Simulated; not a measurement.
# SrGe2Cd2, r2SCAN: a self-consistent calculation at fixed positions

Program: an electronic-structure code (development build), plane waves with its own PAW datasets. The cell is strained, with displaced atoms. It was generated, and needn't be a real material.

## Input

Lengths are in Å, energies in eV and positions fractional. Keys for the starting density, mixing and convergence are left out.

```yaml
crystal:
  lattice:
    - [-0.019111, 4.595878, 0.007479]
    - [4.612321, -0.019111, -0.030764]
    - [2.335836, 2.278846, -5.978595]
  atoms:
    - { symbol: Sr, position: [0.010639, 0.01069, 0.985927] }
    - { symbol: Ge, position: [0.372596, 0.359097, 0.220808] }
    - { symbol: Ge, position: [0.621996, 0.601598, 0.754137] }
    - { symbol: Cd, position: [0.746966, 0.273933, 0.488074] }
    - { symbol: Cd, position: [0.29709, 0.753308, 0.496834] }
kpoints:
  mp_grid: { grid: [4, 4, 3], shift: [0.5, 0.5, 0.0] }
magnetization:
  spin_polarized: false
scf:
  occupations: { method: cold, width: 0.136 }
  lower_state_search: "off"
hamiltonian:
  pseudopotentials: { kind: paw }
  xc: r2scan
basis:
  ecutwfc: 500
```

## Result

- Free energy: -28698.8399 eV per cell, -5739.7680 eV per atom (its zero depends on the PAW datasets)
- Energy extrapolated to zero smearing: -28698.8397 eV per cell
- Valence electrons: 78
- k-points at the start of the run: 24
- Spin: not polarised

Electrons near each atom are the smooth valence density's integral over a sphere (radii in Å: Sr 1.40, Ge 1.40, Cd 1.40). The spheres may overlap, only waves up to 11 Å⁻¹ are summed, and the values aren't ionic charges.

| Atom | Electrons |
|---|---|
| Sr 1 | 7.94 |
| Ge 2 | 12.84 |
| Ge 3 | 12.89 |
| Cd 4 | 18.75 |
| Cd 5 | 18.79 |

Long-wave Fourier components of the smooth valence density, as its integral over the cell times exp(-iG·r), in electrons:

| h k l | d, Å | Re | Im |
|---|---|---|---|
| 0 0 1 | 5.966 | -25.3 | -0.81 |
| 0 1 1 | 4.321 | -9.56 | -3.44 |
| 1 0 0 | 4.293 | -14.9 | 0.00 |
| 1 0 1 | 4.284 | -5.43 | -2.10 |
| 0 1 0 | 4.283 | -12.2 | -2.30 |
| 1 -1 0 | 3.269 | -2.55 | -0.69 |
| 1 1 1 | 3.242 | -3.12 | 9.09 |
| 0 1 2 | 3.032 | 15.0 | 3.56 |
| 1 0 -1 | 3.012 | 20.2 | -2.12 |
| 1 0 2 | 3.003 | 9.35 | 2.60 |
| 0 1 -1 | 2.993 | 18.8 | -0.51 |
| 0 0 2 | 2.983 | 12.3 | 0.34 |
| 1 -1 -1 | 2.881 | 31.4 | -3.25 |
| 1 1 2 | 2.857 | 33.1 | -2.12 |

This state isn't known to be the ground state.
